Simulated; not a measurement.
# Tl6Sm2, r2SCAN: a self-consistent calculation at fixed positions

Program: an electronic-structure code (development build), plane waves with its own PAW datasets. The cell is disordered. It was generated, and needn't be a real material.

## Input

Lengths are in Å, energies in eV and positions fractional. Keys for the starting density, mixing and convergence are left out.

```yaml
crystal:
  lattice:
    - [6.110114, -0.062342, 0.456016]
    - [-0.757341, 5.926592, 1.281748]
    - [-0.885249, 0.553032, 6.243433]
  atoms:
    - { symbol: Tl, position: [0.12457, 0.179526, 0.772699] }
    - { symbol: Tl, position: [0.481398, 0.799865, 0.786316] }
    - { symbol: Tl, position: [0.864797, 0.790614, 0.081787] }
    - { symbol: Tl, position: [0.312427, 0.612583, 0.430383] }
    - { symbol: Tl, position: [0.009346, 0.758597, 0.666223] }
    - { symbol: Tl, position: [0.14977, 0.446792, 0.073746] }
    - { symbol: Sm, position: [0.717833, 0.120394, 0.343451] }
    - { symbol: Sm, position: [0.642504, 0.324015, 0.780817] }
kpoints:
  mp_grid: { grid: [3, 3, 3], shift: [0.5, 0.0, 0.0] }
magnetization:
  spin_polarized: false
scf:
  occupations: { method: fermi_dirac }
  lower_state_search: standard
hamiltonian:
  pseudopotentials: { kind: paw }
  xc: r2scan
basis:
  ecutwfc: 500
```

## Result

- Free energy: -85256.2593 eV per cell, -10657.0324 eV per atom (its zero depends on the PAW datasets)
- Energy extrapolated to zero smearing: -85256.1076 eV per cell
- Valence electrons: 110
- k-points at the start of the run: 14
- Spin: not polarised

Electrons near each atom are the smooth valence density's integral over a sphere (radii in Å: Tl 1.40, Sm 1.40). The spheres may overlap, only waves up to 11 Å⁻¹ are summed, and the values aren't ionic charges.

| Atom | Electrons |
|---|---|
| Tl 1 | 11.48 |
| Tl 2 | 11.49 |
| Tl 3 | 11.42 |
| Tl 4 | 11.42 |
| Tl 5 | 11.54 |
| Tl 6 | 11.48 |
| Sm 7 | 13.72 |
| Sm 8 | 13.78 |

Long-wave Fourier components of the smooth valence density, as its integral over the cell times exp(-iG·r), in electrons:

| h k l | d, Å | Re | Im |
|---|---|---|---|
| 1 0 0 | 6.082 | 6.33 | 3.04 |
| 0 0 1 | 6.017 | 3.13 | 18.0 |
| 0 1 0 | 5.781 | -3.46 | 4.44 |
| 0 1 1 | 4.996 | -3.43 | -0.83 |
| 1 -1 0 | 4.422 | -6.44 | 12.4 |
| 1 0 -1 | 4.348 | 2.59 | 5.41 |
| 1 0 1 | 4.210 | 12.4 | -1.81 |
| 1 -1 -1 | 4.099 | -5.79 | -8.21 |
| 1 1 0 | 3.991 | 8.18 | 19.6 |
| 1 1 1 | 3.659 | 1.65 | -0.78 |
| 0 1 -1 | 3.651 | -4.50 | -2.67 |
| 1 -1 1 | 3.195 | 24.1 | 3.11 |
| 0 1 2 | 3.079 | 3.64 | 17.1 |
| 1 1 -1 | 3.070 | -34.1 | -7.59 |

This state isn't known to be the ground state.
